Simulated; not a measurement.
# Ca16In8Ge, a composed functional: a self-consistent calculation at fixed positions

Program: an electronic-structure code (development build), plane waves with its own PAW datasets. The cell is a crystal's, with a point defect. It was generated, and needn't be a real material.

## Input

Lengths are in Å, energies in eV and positions fractional. Keys for the starting density, mixing and convergence are left out.

```yaml
crystal:
  lattice:
    - [7.344894, -0.223353, -0.272705]
    - [-0.329813, 10.381711, -0.333885]
    - [-0.374477, -0.310494, 9.542284]
  atoms:
    - { symbol: Ca, position: [0.030234, 0.149563, 0.719805] }
    - { symbol: Ca, position: [0.05481, 0.60547, 0.689598] }
    - { symbol: Ca, position: [0.425571, 0.370305, 0.206616] }
    - { symbol: Ca, position: [0.488517, 0.882829, 0.217991] }
    - { symbol: Ca, position: [0.518968, 0.119942, 0.801423] }
    - { symbol: Ca, position: [0.491357, 0.626865, 0.784465] }
    - { symbol: Ca, position: [0.940303, 0.36866, 0.29373] }
    - { symbol: Ca, position: [0.97043, 0.873221, 0.288299] }
    - { symbol: In, position: [0.200637, 0.132069, 0.390112] }
    - { symbol: In, position: [0.224336, 0.623487, 0.399209] }
    - { symbol: In, position: [0.286462, 0.375239, 0.878393] }
    - { symbol: In, position: [0.277672, 0.879735, 0.919787] }
    - { symbol: In, position: [0.723756, 0.120667, 0.100371] }
    - { symbol: In, position: [0.728117, 0.618064, 0.104697] }
    - { symbol: In, position: [0.768906, 0.371896, 0.602035] }
    - { symbol: In, position: [0.810506, 0.881155, 0.58538] }
    - { symbol: Ca, position: [0.170245, 0.123458, 0.067593] }
    - { symbol: Ca, position: [0.139355, 0.649173, 0.057538] }
    - { symbol: Ca, position: [0.315341, 0.366933, 0.561709] }
    - { symbol: Ca, position: [0.315196, 0.87278, 0.572201] }
    - { symbol: Ca, position: [0.670863, 0.136084, 0.441409] }
    - { symbol: Ca, position: [0.685047, 0.630647, 0.433423] }
    - { symbol: Ca, position: [0.818562, 0.372082, 0.935484] }
    - { symbol: Ca, position: [0.827757, 0.854241, 0.937412] }
    - { symbol: Ge, position: [0.431074, 0.604608, 0.216698] }
kpoints:
  mp_grid: { grid: [3, 2, 2], shift: [0.0, 0.5, 0.5] }
magnetization:
  spin_polarized: false
scf:
  occupations: { method: gaussian, width: 0.2604 }
  lower_state_search: "off"
hamiltonian:
  pseudopotentials: { kind: paw }
  xc: { exchange: r2scan, correlation: pbesol }
basis:
  ecutwfc: 500
```

## Result

- Free energy: -78481.8606 eV per cell, -3139.2744 eV per atom (its zero depends on the PAW datasets)
- Energy extrapolated to zero smearing: -78481.5938 eV per cell
- Valence electrons: 278
- k-points at the start of the run: 6
- Spin: not polarised

Electrons near each atom are the smooth valence density's integral over a sphere (radii in Å: Ca 1.40, In 1.40, Ge 1.40). The spheres may overlap, only waves up to 11 Å⁻¹ are summed, and the values aren't ionic charges.

| Atom | Electrons |
|---|---|
| Ca 1 | 8.40 |
| Ca 2 | 8.42 |
| Ca 3 | 8.57 |
| Ca 4 | 8.42 |
| Ca 5 | 8.38 |
| Ca 6 | 8.39 |
| Ca 7 | 8.39 |
| Ca 8 | 8.42 |
| In 9 | 11.56 |
| In 10 | 11.67 |
| In 11 | 11.56 |
| In 12 | 11.58 |
| In 13 | 11.53 |
| In 14 | 11.67 |
| In 15 | 11.58 |
| In 16 | 11.51 |
| Ca 17 | 8.45 |
| Ca 18 | 8.58 |
| Ca 19 | 8.49 |
| Ca 20 | 8.39 |
| Ca 21 | 8.45 |
| Ca 22 | 8.53 |
| Ca 23 | 8.42 |
| Ca 24 | 8.41 |
| Ge 25 | 13.50 |

Long-wave Fourier components of the smooth valence density, as its integral over the cell times exp(-iG·r), in electrons:

| h k l | d, Å | Re | Im |
|---|---|---|---|
| 0 1 0 | 10.349 | -11.0 | 5.85 |
| 0 0 1 | 9.505 | 1.82 | -14.7 |
| 1 0 0 | 7.317 | -6.31 | -8.32 |
| 0 1 -1 | 7.251 | -9.33 | -2.52 |
| 0 1 1 | 6.774 | 12.2 | 9.02 |
| 1 -1 0 | 6.169 | 5.92 | 10.1 |
| 1 0 -1 | 6.034 | -6.32 | -10.3 |
| 1 1 0 | 5.797 | 13.2 | 0.00 |
| 1 0 1 | 5.588 | -5.41 | 7.40 |
| 1 -1 -1 | 5.238 | -8.31 | 5.91 |
| 1 1 -1 | 5.188 | 5.02 | 5.65 |
| 0 2 0 | 5.175 | -2.84 | -11.0 |
| 1 -1 1 | 5.114 | 7.37 | -10.7 |
| 0 0 2 | 4.753 | 3.80 | -4.86 |

This state isn't known to be the ground state.
